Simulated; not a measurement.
# Hg10Cd4, r2SCAN: a self-consistent calculation at fixed positions

Program: an electronic-structure code (development build), plane waves with its own PAW datasets. The cell is a known structure type with other elements put in, then strained and with its atoms displaced. It was generated, and needn't be a real material.

## Input

Lengths are in Å, energies in eV and positions fractional. Keys for the starting density, mixing and convergence are left out.

```yaml
crystal:
  lattice:
    - [9.946461, 0.147946, -0.031259]
    - [0.147946, 10.106753, -0.187047]
    - [-0.009604, -0.057469, 2.999398]
  atoms:
    - { symbol: Hg, position: [0.074428, 0.183284, 0.951781] }
    - { symbol: Hg, position: [0.781088, 0.067135, 0.027569] }
    - { symbol: Hg, position: [0.940352, 0.778632, 0.908026] }
    - { symbol: Hg, position: [0.162831, 0.951231, 0.042438] }
    - { symbol: Hg, position: [0.569977, 0.318836, 0.062054] }
    - { symbol: Hg, position: [0.319725, 0.426046, 0.908732] }
    - { symbol: Hg, position: [0.460322, 0.69389, 0.023038] }
    - { symbol: Hg, position: [0.685243, 0.546721, 0.981418] }
    - { symbol: Cd, position: [0.202702, 0.678073, 0.545765] }
    - { symbol: Cd, position: [0.28843, 0.172148, 0.502169] }
    - { symbol: Cd, position: [0.832367, 0.309902, 0.537364] }
    - { symbol: Cd, position: [0.646692, 0.82631, 0.481535] }
    - { symbol: Hg, position: [0.00772, 0.482013, 0.026512] }
    - { symbol: Hg, position: [0.491419, 0.980503, 0.979019] }
kpoints:
  mp_grid: { grid: [2, 2, 6], shift: [0.0, 0.0, 0.5] }
magnetization:
  spin_polarized: false
scf:
  occupations: { method: fermi_dirac }
  lower_state_search: "off"
hamiltonian:
  pseudopotentials: { kind: paw }
  xc: r2scan
basis:
  ecutwfc: 500
```

## Result

- Free energy: -171347.2703 eV per cell, -12239.0907 eV per atom (its zero depends on the PAW datasets)
- Energy extrapolated to zero smearing: -171347.1859 eV per cell
- Valence electrons: 280
- k-points at the start of the run: 12
- Spin: not polarised

Electrons near each atom are the smooth valence density's integral over a sphere (radii in Å: Hg 1.40, Cd 1.40). The spheres may overlap, only waves up to 11 Å⁻¹ are summed, and the values aren't ionic charges.

| Atom | Electrons |
|---|---|
| Hg 1 | 18.89 |
| Hg 2 | 18.62 |
| Hg 3 | 18.60 |
| Hg 4 | 18.76 |
| Hg 5 | 18.72 |
| Hg 6 | 18.68 |
| Hg 7 | 18.79 |
| Hg 8 | 18.74 |
| Cd 9 | 18.72 |
| Cd 10 | 18.92 |
| Cd 11 | 18.80 |
| Cd 12 | 18.93 |
| Hg 13 | 18.64 |
| Hg 14 | 18.74 |

Long-wave Fourier components of the smooth valence density, as its integral over the cell times exp(-iG·r), in electrons:

| h k l | d, Å | Re | Im |
|---|---|---|---|
| 0 1 0 | 10.098 | -0.71 | -3.47 |
| 1 0 0 | 9.943 | -4.03 | -2.49 |
| 1 1 0 | 7.191 | -1.38 | -14.4 |
| 1 -1 0 | 6.983 | 0.77 | 7.26 |
| 0 2 0 | 5.049 | -11.5 | 2.48 |
| 2 0 0 | 4.972 | -7.11 | -17.8 |
| 1 2 0 | 4.556 | -25.3 | -9.36 |
| 2 1 0 | 4.513 | 12.8 | 6.40 |
| 1 -2 0 | 4.449 | 17.8 | 8.99 |
| 2 -1 0 | 4.409 | -20.4 | -26.7 |
| 2 2 0 | 3.596 | -8.24 | 11.3 |
| 2 -2 0 | 3.492 | -7.60 | -26.8 |
| 0 3 0 | 3.366 | 4.67 | -12.6 |
| 3 0 0 | 3.314 | -3.02 | 9.99 |

This state isn't known to be the ground state.
